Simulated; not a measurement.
# F6In2, r2SCAN: a self-consistent calculation at fixed positions

Program: an electronic-structure code (development build), plane waves with its own PAW datasets. The cell is a slab in vacuum. It was generated, and needn't be a real material.

## Input

Lengths are in Å, energies in eV and positions fractional. Keys for the starting density, mixing and convergence are left out.

```yaml
crystal:
  lattice:
    - [9.278876, 0.0, 0.0]
    - [0.018551, 4.756649, 0.0]
    - [0.0, 0.0, 20.51885859]
  atoms:
    - { symbol: F, position: [0.342763, 0.314915, 0.4527593] }
    - { symbol: F, position: [0.48421, 0.70546, 0.52497516] }
    - { symbol: F, position: [0.320623, 0.815617, 0.44437149] }
    - { symbol: F, position: [0.796306, 0.351752, 0.43918871] }
    - { symbol: F, position: [0.945891, 0.566834, 0.53654229] }
    - { symbol: F, position: [0.847634, 0.913669, 0.47178447] }
    - { symbol: In, position: [0.227847, 0.566182, 0.5608113] }
    - { symbol: In, position: [0.698693, 0.521991, 0.53074845] }
kpoints:
  mp_grid: { grid: [2, 4, 1], shift: [0.5, 0.0, 0.0] }
magnetization:
  spin_polarized: false
scf:
  occupations: { method: fermi_dirac }
hamiltonian:
  pseudopotentials: { kind: paw }
  xc: r2scan
basis:
  ecutwfc: 500
efield:
  axis: 3
  dipole_correction: true
```

## Result

- Free energy: -16070.4093 eV per cell, -2008.8012 eV per atom (its zero depends on the PAW datasets)
- Energy extrapolated to zero smearing: -16070.2927 eV per cell
- Valence electrons: 68
- k-points at the start of the run: 4
- Spin: not polarised

Electrons near each atom are the smooth valence density's integral over a sphere (radii in Å: F 0.96, In 1.40). The spheres may overlap, only waves up to 11 Å⁻¹ are summed, and the values aren't ionic charges.

| Atom | Electrons |
|---|---|
| F 1 | 6.42 |
| F 2 | 6.60 |
| F 3 | 6.39 |
| F 4 | 6.49 |
| F 5 | 6.58 |
| F 6 | 6.45 |
| In 7 | 11.08 |
| In 8 | 11.00 |

Long-wave Fourier components of the smooth valence density, as its integral over the cell times exp(-iG·r), in electrons:

| h k l | d, Å | Re | Im |
|---|---|---|---|
| 0 0 1 | 20.519 | -64.6 | 1.29 |
| 0 0 2 | 10.259 | 55.1 | -2.30 |
| 1 0 0 | 9.279 | -3.10 | 1.18 |
| 1 0 1 | 8.454 | 4.59 | -0.81 |
| 1 0 -1 | 8.454 | 1.57 | -2.89 |
| 1 0 2 | 6.882 | -5.34 | 1.83 |
| 1 0 -2 | 6.882 | -0.64 | 5.48 |
| 0 0 3 | 6.840 | -41.2 | 2.91 |
| 1 0 3 | 5.505 | 4.95 | -3.86 |
| 1 0 -3 | 5.505 | 0.68 | -8.19 |
| 0 0 4 | 5.130 | 25.5 | -3.27 |
| 0 1 0 | 4.757 | -24.8 | 12.4 |
| 2 0 0 | 4.639 | -19.7 | 17.2 |
| 0 1 1 | 4.634 | 19.0 | -18.6 |

This state isn't known to be the ground state.
